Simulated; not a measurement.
# K4Zr2, PBE: a self-consistent calculation at fixed positions

Program: an electronic-structure code (development build), plane waves with its own PAW datasets. The cell is a crystal's, with a point defect. It was generated, and needn't be a real material.

## Input

Lengths are in Å, energies in eV and positions fractional. Keys for the starting density, mixing and convergence are left out.

```yaml
crystal:
  lattice:
    - [3.379313, 5.926828, 0.125001]
    - [3.315711, -5.89007, 0.11809]
    - [-0.25635, -0.004212, -6.919064]
  atoms:
    - { symbol: K, position: [0.652678, 0.296112, 0.752656] }
    - { symbol: K, position: [0.325391, 0.660509, 0.252985] }
    - { symbol: Zr, position: [0.351478, 0.683321, 0.73941] }
    - { symbol: K, position: [0.666717, 0.360022, 0.232599] }
    - { symbol: K, position: [0.96297, 0.965001, 0.988333] }
    - { symbol: Zr, position: [0.999907, 0.983626, 0.479893] }
kpoints:
  mp_grid: { grid: [3, 3, 3], shift: [0.5, 0.0, 0.5] }
magnetization:
  spin_polarized: false
scf:
  occupations: { method: fermi_dirac }
  lower_state_search: "off"
hamiltonian:
  pseudopotentials: { kind: paw }
  xc: pbe
basis:
  ecutwfc: 420
```

## Result

- Free energy: -14510.9536 eV per cell, -2418.4923 eV per atom (its zero depends on the PAW datasets)
- Energy extrapolated to zero smearing: -14510.7320 eV per cell
- Valence electrons: 60
- k-points at the start of the run: 14
- Spin: not polarised

Electrons near each atom are the smooth valence density's integral over a sphere (radii in Å: K 1.40, Zr 1.40). The spheres may overlap, only waves up to 11 Å⁻¹ are summed, and the values aren't ionic charges.

| Atom | Electrons |
|---|---|
| K 1 | 7.85 |
| K 2 | 7.86 |
| Zr 3 | 9.74 |
| K 4 | 7.83 |
| K 5 | 7.87 |
| Zr 6 | 9.73 |

Long-wave Fourier components of the smooth valence density, as its integral over the cell times exp(-iG·r), in electrons:

| h k l | d, Å | Re | Im |
|---|---|---|---|
| 0 0 1 | 6.905 | -2.37 | 1.86 |
| 1 -1 0 | 5.908 | 1.35 | 1.22 |
| 1 0 0 | 5.843 | -0.20 | -0.23 |
| 0 1 0 | 5.789 | 2.17 | 4.95 |
| 1 0 -1 | 4.609 | -2.91 | 5.87 |
| 0 1 -1 | 4.581 | -1.25 | -2.60 |
| 1 -1 -1 | 4.490 | 1.03 | 2.63 |
| 1 -1 1 | 4.488 | -4.17 | -3.47 |
| 1 0 1 | 4.325 | -0.89 | -0.18 |
| 0 1 1 | 4.304 | -2.43 | 1.20 |
| 0 0 2 | 3.453 | -11.3 | 0.67 |
| 2 -1 0 | 3.409 | 35.1 | 0.80 |
| 1 -2 0 | 3.377 | 34.2 | -2.23 |
| 1 1 0 | 3.341 | 33.7 | 2.96 |

This state isn't known to be the ground state.
